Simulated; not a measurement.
# ZnAl2Se4, PBE: a self-consistent calculation at fixed positions

Program: an electronic-structure code (development build), plane waves with its own PAW datasets. The cell matches entry 1537366 of the Crystallography Open Database, at 0.984 times its volume per atom.

## Input

Lengths are in Å, energies in eV and positions fractional. Keys for the starting density, mixing and convergence are left out.

```yaml
crystal:
  lattice:
    - [0.0, 5.473208, 0.0]
    - [5.473208, 0.0, 0.0]
    - [2.736604, 2.736604, -5.420495]
  atoms:
    - { symbol: Zn, position: [0.0, 0.0, 0.0] }
    - { symbol: Al, position: [0.75, 0.25, 0.5] }
    - { symbol: Se, position: [0.38, 0.39, 0.74] }
    - { symbol: Se, position: [0.61, 0.12, 0.26] }
    - { symbol: Se, position: [0.88, 0.87, 0.74] }
    - { symbol: Se, position: [0.13, 0.62, 0.26] }
    - { symbol: Al, position: [0.5, 0.5, 0.0] }
kpoints:
  mp_grid: { grid: [4, 4, 4], shift: [0.0, 0.0, 0.0] }
magnetization:
  spin_polarized: false
scf:
  occupations: { method: fermi_dirac }
  lower_state_search: "off"
hamiltonian:
  pseudopotentials: { kind: paw }
  xc: pbe
basis:
  ecutwfc: 420
```

## Result

- Free energy: -26275.9858 eV per cell, -3753.7123 eV per atom (its zero depends on the PAW datasets)
- Energy extrapolated to zero smearing: -26275.9858 eV per cell
- Valence electrons: 82
- k-points at the start of the run: 14
- Spin: not polarised

Electrons near each atom are the smooth valence density's integral over a sphere (radii in Å: Zn 1.40, Al 1.40, Se 1.40). The spheres may overlap, only waves up to 11 Å⁻¹ are summed, and the values aren't ionic charges.

| Atom | Electrons |
|---|---|
| Zn 1 | 11.42 |
| Al 2 | 2.38 |
| Se 3 | 15.23 |
| Se 4 | 15.23 |
| Se 5 | 15.23 |
| Se 6 | 15.23 |
| Al 7 | 2.38 |

Long-wave Fourier components of the smooth valence density, as its integral over the cell times exp(-iG·r), in electrons:

| h k l | d, Å | Re | Im |
|---|---|---|---|
| 0 0 1 | 5.420 | 6.95 | 0.00 |
| 0 1 0 | 4.886 | 7.51 | -0.23 |
| 0 1 1 | 4.886 | 7.51 | 0.23 |
| 1 0 0 | 4.886 | 7.51 | 0.23 |
| 1 0 1 | 4.886 | 7.51 | -0.23 |
| 1 1 1 | 3.870 | 9.32 | 0.00 |
| 1 -1 0 | 3.870 | 9.32 | 0.00 |
| 1 1 0 | 3.150 | 9.78 | 44.9 |
| 1 1 2 | 3.150 | 9.78 | -44.9 |
| 1 -1 1 | 3.150 | 9.78 | 44.9 |
| 1 -1 -1 | 3.150 | 9.78 | -44.9 |
| 0 1 2 | 3.016 | 9.05 | -1.20 |
| 0 1 -1 | 3.016 | 9.05 | 1.20 |
| 1 0 2 | 3.016 | 9.05 | 1.20 |

This state isn't known to be the ground state.
